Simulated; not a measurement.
# K2S2Au2, r2SCAN: a self-consistent calculation at fixed positions

Program: an electronic-structure code (development build), plane waves with its own PAW datasets. The cell is a known structure type with other elements put in, at an estimated volume. It was generated, and needn't be a real material.

## Input

Lengths are in Å, energies in eV and positions fractional. Keys for the starting density, mixing and convergence are left out.

```yaml
crystal:
  lattice:
    - [3.174376, 3.962692, 0.0]
    - [3.174376, -3.962692, 0.0]
    - [0.0, 0.0, -6.522531]
  atoms:
    - { symbol: K, position: [0.3655, 0.6345, 0.75] }
    - { symbol: K, position: [0.6345, 0.3655, 0.25] }
    - { symbol: S, position: [0.7847, 0.2153, 0.75] }
    - { symbol: S, position: [0.2153, 0.7847, 0.25] }
    - { symbol: Au, position: [0.0, 0.0, 0.0] }
    - { symbol: Au, position: [0.0, 0.0, 0.5] }
kpoints:
  mp_grid: { grid: [4, 4, 3], shift: [0.5, 0.5, 0.0] }
magnetization:
  spin_polarized: false
scf:
  occupations: { method: fermi_dirac }
  lower_state_search: "off"
hamiltonian:
  pseudopotentials: { kind: paw }
  xc: r2scan
basis:
  ecutwfc: 500
```

## Result

- Free energy: -31228.8342 eV per cell, -5204.8057 eV per atom (its zero depends on the PAW datasets)
- Energy extrapolated to zero smearing: -31228.8342 eV per cell
- Valence electrons: 68
- k-points at the start of the run: 12
- Spin: not polarised

Electrons near each atom are the smooth valence density's integral over a sphere (radii in Å: K 1.40, S 1.32, Au 1.40). The spheres may overlap, only waves up to 11 Å⁻¹ are summed, and the values aren't ionic charges.

| Atom | Electrons |
|---|---|
| K 1 | 7.83 |
| K 2 | 7.83 |
| S 3 | 5.41 |
| S 4 | 5.41 |
| Au 5 | 17.92 |
| Au 6 | 17.92 |

Long-wave Fourier components of the smooth valence density, as its integral over the cell times exp(-iG·r), in electrons:

| h k l | d, Å | Re | Im |
|---|---|---|---|
| 0 1 0 | 4.955 | 24.3 | 0.00 |
| 1 0 0 | 4.955 | 24.3 | 0.00 |
| 1 -1 0 | 3.963 | 19.9 | 0.00 |
| 0 1 1 | 3.946 | -1.84 | 0.00 |
| 0 1 -1 | 3.946 | 1.84 | 0.00 |
| 1 0 1 | 3.946 | 1.84 | 0.00 |
| 1 0 -1 | 3.946 | -1.84 | 0.00 |
| 1 -1 1 | 3.387 | -13.6 | 0.00 |
| 1 -1 -1 | 3.387 | 13.6 | 0.00 |
| 0 0 2 | 3.261 | 8.14 | 0.00 |
| 1 1 0 | 3.174 | 40.5 | 0.00 |
| 0 1 2 | 2.724 | 26.7 | 0.00 |
| 0 1 -2 | 2.724 | 26.7 | 0.00 |
| 1 0 2 | 2.724 | 26.7 | 0.00 |

This state isn't known to be the ground state.
